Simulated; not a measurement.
# SiNi2In, PBE with spin-orbit coupling: a self-consistent calculation at fixed positions

Program: an electronic-structure code (development build), plane waves with its own PAW datasets. The cell is a known structure type with other elements put in, at an estimated volume, with no exact symmetry. It was generated, and needn't be a real material.

## Input

Lengths are in Å, energies in eV and positions fractional. Keys for the starting density, mixing and convergence are left out.

```yaml
crystal:
  lattice:
    - [0.066384, 2.973862, 2.970963]
    - [3.081688, -0.03218, 3.069527]
    - [2.940389, 2.931128, 0.109118]
  atoms:
    - { symbol: Si, position: [0.582994, 0.440457, 0.520973] }
    - { symbol: Ni, position: [0.312079, 0.248886, 0.234075], spin: 1.87, spin_axis: [0.0, 0.0, 1.0] }
    - { symbol: Ni, position: [0.774668, 0.718655, 0.796345], spin: 1.87, spin_axis: [0.86603, 0.0, 0.5] }
    - { symbol: In, position: [0.979647, 0.986674, 0.983391] }
kpoints:
  mp_grid: { grid: [5, 5, 5], shift: [0.0, 0.5, 0.5] }
magnetization:
  noncollinear: true
  spin_orbit: true
scf:
  occupations: { method: fermi_dirac }
hamiltonian:
  pseudopotentials: { kind: paw_fr }
  xc: pbe
basis:
  ecutwfc: 420
```

## Result

The moments were held by a constraint that the input above leaves out: spin_locking {"lock_directions": true}.

- Free energy: -17914.9842 eV per cell, -4478.7461 eV per atom (its zero depends on the PAW datasets)
- Energy extrapolated to zero smearing: -17914.9586 eV per cell
- Valence electrons: 53
- k-points at the start of the run: 125
- Spin: spinor wavefunctions, with every site's spin moment under 0.01 μB

Electrons near each atom are the smooth valence density's integral over a sphere (radii in Å: Si 1.40, Ni 1.38, In 1.40). The spheres may overlap, only waves up to 11 Å⁻¹ are summed, and the values aren't ionic charges.

| Atom | Electrons |
|---|---|
| Si 1 | 3.58 |
| Ni 2 | 18.06 |
| Ni 3 | 17.95 |
| In 4 | 12.01 |

Long-wave Fourier components of the smooth valence density, as its integral over the cell times exp(-iG·r), in electrons:

| h k l | d, Å | Re | Im |
|---|---|---|---|
| 0 1 0 | 3.534 | 4.34 | -0.15 |
| 1 1 1 | 3.483 | 7.09 | 2.95 |
| 1 0 0 | 3.381 | 3.75 | 2.70 |
| 0 0 1 | 3.317 | 12.4 | 0.50 |
| 0 1 1 | 2.972 | -18.7 | 1.51 |
| 1 0 1 | 2.968 | -17.2 | 10.9 |
| 1 1 0 | 2.960 | -17.8 | 5.95 |
| 1 2 1 | 2.175 | 27.0 | -1.58 |
| 1 -1 0 | 2.127 | 25.7 | -7.92 |
| 2 1 1 | 2.101 | 23.1 | -8.98 |
| 0 1 -1 | 2.091 | 25.5 | 4.01 |
| 1 1 2 | 2.074 | 24.4 | -5.51 |
| 1 0 -1 | 2.028 | 24.6 | -3.43 |
| 0 2 1 | 1.839 | 3.93 | 1.13 |
